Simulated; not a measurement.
# NdBa, a composed functional: a self-consistent calculation at fixed positions

Program: an electronic-structure code (development build), plane waves with its own PAW datasets. The system is an isolated atom, molecule or cluster in a periodic box.

## Input

Lengths are in Å, energies in eV and positions fractional. Keys for the starting density, mixing and convergence are left out.

```yaml
crystal:
  lattice:
    - [10.480901, 0.0, 0.0]
    - [0.0, 12.825747, 0.0]
    - [0.0, 0.0, 13.531579]
  atoms:
    - { symbol: Nd, position: [0.942406, 0.209724, 0.775458] }
    - { symbol: Ba, position: [0.837265, 0.287766, 0.497513] }
kpoints:
  mp_grid: { grid: [1, 1, 1], shift: [0.0, 0.0, 0.0] }
magnetization:
  spin_polarized: false
scf:
  occupations: { method: fermi_dirac }
  lower_state_search: "off"
hamiltonian:
  pseudopotentials: { kind: paw }
  xc: { exchange: rpbe, correlation: pbe }
basis:
  ecutwfc: 420
```

## Result

- Free energy: -13294.0490 eV per cell, -6647.0245 eV per atom (its zero depends on the PAW datasets)
- Energy extrapolated to zero smearing: -13293.5029 eV per cell
- Valence electrons: 24
- k-points at the start of the run: 1
- Spin: not polarised

Electrons near each atom are the smooth valence density's integral over a sphere (radii in Å: Nd 1.40, Ba 1.40). The spheres may overlap, only waves up to 11 Å⁻¹ are summed, and the values aren't ionic charges.

| Atom | Electrons |
|---|---|
| Nd 1 | 11.46 |
| Ba 2 | 7.27 |

Long-wave Fourier components of the smooth valence density, as its integral over the cell times exp(-iG·r), in electrons:

| h k l | d, Å | Re | Im |
|---|---|---|---|
| 0 0 1 | 13.532 | -7.14 | 13.0 |
| 0 1 0 | 12.826 | 1.15 | -21.7 |
| 1 0 0 | 10.481 | 16.6 | 12.1 |
| 0 1 1 | 9.309 | 14.4 | 9.56 |
| 0 1 -1 | 9.309 | -9.46 | 3.26 |
| 1 0 1 | 8.286 | -6.75 | 4.96 |
| 1 0 -1 | 8.286 | 1.69 | -17.6 |
| 1 1 0 | 8.116 | 12.8 | -15.7 |
| 1 -1 0 | 8.116 | -9.13 | 14.6 |
| 1 1 1 | 6.960 | 4.96 | 10.6 |
| 1 1 -1 | 6.960 | -13.7 | -2.62 |
| 1 -1 1 | 6.960 | -4.37 | -1.81 |
| 1 -1 -1 | 6.960 | 18.6 | 0.62 |
| 0 0 2 | 6.766 | -3.47 | 3.66 |

This state isn't known to be the ground state.
